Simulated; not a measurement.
# Y2O6B, PBE: a self-consistent calculation at fixed positions

Program: an electronic-structure code (development build), plane waves with its own PAW datasets. The cell is a crystal's, with a point defect. It was generated, and needn't be a real material.

## Input

Lengths are in Å, energies in eV and positions fractional. Keys for the starting density, mixing and convergence are left out.

```yaml
crystal:
  lattice:
    - [2.507635, 4.314309, 0.020527]
    - [-2.485319, 4.301425, -0.005035]
    - [-2.464654, 1.439344, 5.472346]
  atoms:
    - { symbol: "Y", position: [0.993996, 0.994381, 0.003947] }
    - { symbol: "Y", position: [0.492845, 0.011435, 0.489651] }
    - { symbol: O, position: [0.987346, 0.767823, 0.755857] }
    - { symbol: O, position: [0.249235, 0.218157, 0.747271] }
    - { symbol: O, position: [0.530673, 0.49798, 0.752682] }
    - { symbol: O, position: [0.037439, 0.222882, 0.257308] }
    - { symbol: O, position: [0.753472, 0.767165, 0.260728] }
    - { symbol: O, position: [0.474239, 0.492324, 0.254369] }
    - { symbol: B, position: [0.762845, 0.501321, 0.246523] }
kpoints:
  mp_grid: { grid: [4, 5, 4], shift: [0.5, 0.0, 0.5] }
magnetization:
  spin_polarized: false
scf:
  occupations: { method: gaussian, width: 0.0584 }
  lower_state_search: "off"
hamiltonian:
  pseudopotentials: { kind: paw }
  xc: pbe
basis:
  ecutwfc: 420
```

## Result

- Free energy: -11262.3331 eV per cell, -1251.3703 eV per atom (its zero depends on the PAW datasets)
- Energy extrapolated to zero smearing: -11262.3229 eV per cell
- Valence electrons: 61
- k-points at the start of the run: 40
- Spin: not polarised

Electrons near each atom are the smooth valence density's integral over a sphere (radii in Å: Y 1.40, O 0.95, B 1.15). The spheres may overlap, only waves up to 11 Å⁻¹ are summed, and the values aren't ionic charges.

| Atom | Electrons |
|---|---|
| Y 1 | 8.94 |
| Y 2 | 9.02 |
| O 3 | 5.39 |
| O 4 | 5.41 |
| O 5 | 5.40 |
| O 6 | 5.92 |
| O 7 | 5.94 |
| O 8 | 5.82 |
| B 9 | 5.29 |

Long-wave Fourier components of the smooth valence density, as its integral over the cell times exp(-iG·r), in electrons:

| h k l | d, Å | Re | Im |
|---|---|---|---|
| 0 0 1 | 5.482 | -0.55 | -3.07 |
| 1 0 0 | 4.198 | 0.27 | 1.05 |
| 1 1 0 | 4.164 | -0.40 | -1.28 |
| 0 1 1 | 4.162 | -0.26 | 2.24 |
| 0 1 0 | 3.829 | 4.45 | -0.45 |
| 1 1 1 | 3.821 | 5.56 | 1.61 |
| 1 0 -1 | 3.814 | 4.85 | 0.21 |
| 1 0 1 | 2.997 | 17.5 | 0.48 |
| 1 1 -1 | 2.969 | 17.4 | -0.30 |
| 0 1 2 | 2.965 | 17.1 | 0.22 |
| 0 0 2 | 2.741 | -16.5 | 1.84 |
| 0 1 -1 | 2.624 | 0.15 | -0.28 |
| 1 1 2 | 2.619 | 0.22 | 0.91 |
| 1 0 -2 | 2.606 | 0.40 | -0.17 |

This state isn't known to be the ground state.
